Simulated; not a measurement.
# Sn4Zn4Ba2, a composed functional: a self-consistent calculation at fixed positions

Program: an electronic-structure code (development build), plane waves with its own PAW datasets. The cell is strained, with displaced atoms. It was generated, and needn't be a real material.

## Input

Lengths are in Å, energies in eV and positions fractional. Keys for the starting density, mixing and convergence are left out.

```yaml
crystal:
  lattice:
    - [4.745772, -0.050738, 0.034387]
    - [-0.050738, 4.822249, 0.048391]
    - [0.083072, 0.116903, 11.270347]
  atoms:
    - { symbol: Sn, position: [0.011496, 0.459309, 0.852782] }
    - { symbol: Sn, position: [0.462083, 0.068676, 0.124323] }
    - { symbol: Zn, position: [0.063017, 0.542362, 0.623056] }
    - { symbol: Zn, position: [0.465657, 0.957632, 0.362433] }
    - { symbol: Ba, position: [0.962584, 0.484921, 0.224805] }
    - { symbol: Ba, position: [0.511808, 0.959075, 0.749048] }
    - { symbol: Sn, position: [0.980755, 0.007251, 0.513519] }
    - { symbol: Sn, position: [0.396674, 0.504962, 0.504183] }
    - { symbol: Zn, position: [0.993641, 0.964893, 0.01829] }
    - { symbol: Zn, position: [0.448228, 0.479598, 0.969566] }
kpoints:
  mp_grid: { grid: [3, 3, 1], shift: [0, 0, 0] }
magnetization:
  spin_polarized: false
scf:
  occupations: { method: fermi_dirac }
hamiltonian:
  pseudopotentials: { kind: paw }
  xc: { exchange: pbesol, correlation: pbesol, exx: { coeff: 0.28 } }
basis:
  ecutwfc: 420
```

## Result

The hybrid ran on the mesh above. Its free energy and density were then corrected to a 4×4×2 mesh, by adding the change that a PBEsol run showed between the two meshes.

- Free energy: -48870.7378 eV per cell, -4887.0738 eV per atom (its zero depends on the PAW datasets)
- Valence electrons: 124
- k-points at the start of the run: 5
- Spin: not polarised

Electrons near each atom are the smooth valence density's integral over a sphere (radii in Å: Sn 1.40, Zn 1.40, Ba 1.40). The spheres may overlap, only waves up to 11 Å⁻¹ are summed, and the values aren't ionic charges.

| Atom | Electrons |
|---|---|
| Sn 1 | 12.40 |
| Sn 2 | 12.42 |
| Zn 3 | 11.85 |
| Zn 4 | 11.14 |
| Ba 5 | 7.36 |
| Ba 6 | 7.38 |
| Sn 7 | 12.28 |
| Sn 8 | 12.59 |
| Zn 9 | 11.15 |
| Zn 10 | 11.25 |

Long-wave Fourier components of the smooth valence density, as its integral over the cell times exp(-iG·r), in electrons:

| h k l | d, Å | Re | Im |
|---|---|---|---|
| 0 0 1 | 11.268 | -0.63 | 3.03 |
| 0 0 2 | 5.634 | 25.2 | -3.89 |
| 0 1 0 | 4.821 | -1.00 | -0.26 |
| 1 0 0 | 4.745 | 2.25 | -15.8 |
| 0 1 1 | 4.465 | -1.97 | -27.8 |
| 0 1 -1 | 4.399 | 2.71 | 12.9 |
| 1 0 1 | 4.396 | -0.21 | 20.7 |
| 1 0 -1 | 4.350 | -3.20 | -11.7 |
| 0 0 3 | 3.756 | -5.73 | 3.06 |
| 0 1 2 | 3.701 | 0.09 | -4.70 |
| 1 0 2 | 3.656 | 0.12 | -15.0 |
| 0 1 -2 | 3.626 | 1.89 | 5.18 |
| 1 0 -2 | 3.603 | 3.68 | -0.84 |
| 1 -1 0 | 3.418 | -7.97 | 7.11 |

This state isn't known to be the ground state.
